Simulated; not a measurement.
# Ca2Au4Ge4, PBE: a self-consistent calculation at fixed positions

Program: an electronic-structure code (development build), plane waves with its own PAW datasets. The cell is disordered. It was generated, and needn't be a real material.

## Input

Lengths are in Å, energies in eV and positions fractional. Keys for the starting density, mixing and convergence are left out.

```yaml
crystal:
  lattice:
    - [6.493544, 1.058702, 0.669194]
    - [0.252165, 5.314703, -0.573548]
    - [-0.01541, -0.323237, 6.433779]
  atoms:
    - { symbol: Ca, position: [0.716349, 0.419534, 0.34303] }
    - { symbol: Ca, position: [0.103449, 0.745248, 0.760341] }
    - { symbol: Au, position: [0.679113, 0.958116, 0.592345] }
    - { symbol: Au, position: [0.272403, 0.52711, 0.315488] }
    - { symbol: Au, position: [0.937089, 0.857508, 0.217581] }
    - { symbol: Au, position: [0.088004, 0.277146, 0.017348] }
    - { symbol: Ge, position: [0.490793, 0.27977, 0.941463] }
    - { symbol: Ge, position: [0.966306, 0.253639, 0.648457] }
    - { symbol: Ge, position: [0.363563, 0.8793, 0.090728] }
    - { symbol: Ge, position: [0.727168, 0.609313, 0.941464] }
kpoints:
  mp_grid: { grid: [3, 4, 3], shift: [0.5, 0.0, 0.5] }
magnetization:
  spin_polarized: false
scf:
  occupations: { method: fermi_dirac }
  lower_state_search: "off"
hamiltonian:
  pseudopotentials: { kind: paw }
  xc: pbe
basis:
  ecutwfc: 420
```

## Result

- Free energy: -73411.7887 eV per cell, -7341.1789 eV per atom (its zero depends on the PAW datasets)
- Energy extrapolated to zero smearing: -73411.7120 eV per cell
- Valence electrons: 152
- k-points at the start of the run: 19
- Spin: not polarised

Electrons near each atom are the smooth valence density's integral over a sphere (radii in Å: Ca 1.40, Au 1.40, Ge 1.40). The spheres may overlap, only waves up to 11 Å⁻¹ are summed, and the values aren't ionic charges.

| Atom | Electrons |
|---|---|
| Ca 1 | 8.56 |
| Ca 2 | 8.54 |
| Au 3 | 17.84 |
| Au 4 | 17.91 |
| Au 5 | 17.88 |
| Au 6 | 18.01 |
| Ge 7 | 12.91 |
| Ge 8 | 12.93 |
| Ge 9 | 12.87 |
| Ge 10 | 13.03 |

Long-wave Fourier components of the smooth valence density, as its integral over the cell times exp(-iG·r), in electrons:

| h k l | d, Å | Re | Im |
|---|---|---|---|
| 1 0 0 | 6.436 | 15.0 | 4.22 |
| 0 0 1 | 6.312 | 21.9 | -10.8 |
| 0 1 0 | 5.165 | -3.18 | -0.33 |
| 1 0 1 | 4.818 | -19.0 | -16.7 |
| 1 1 0 | 4.524 | -3.79 | 8.26 |
| 0 1 -1 | 4.401 | -21.3 | -13.4 |
| 1 0 -1 | 4.249 | 13.8 | -13.5 |
| 1 1 -1 | 3.803 | -20.2 | -8.44 |
| 0 1 1 | 3.687 | 7.99 | 4.14 |
| 1 -1 0 | 3.666 | 5.57 | 13.6 |
| 1 1 1 | 3.563 | 1.54 | -30.4 |
| 1 -1 1 | 3.484 | 9.88 | -33.0 |
| 2 0 0 | 3.218 | -1.17 | -4.16 |
| 0 0 2 | 3.156 | 5.24 | -8.70 |

This state isn't known to be the ground state.
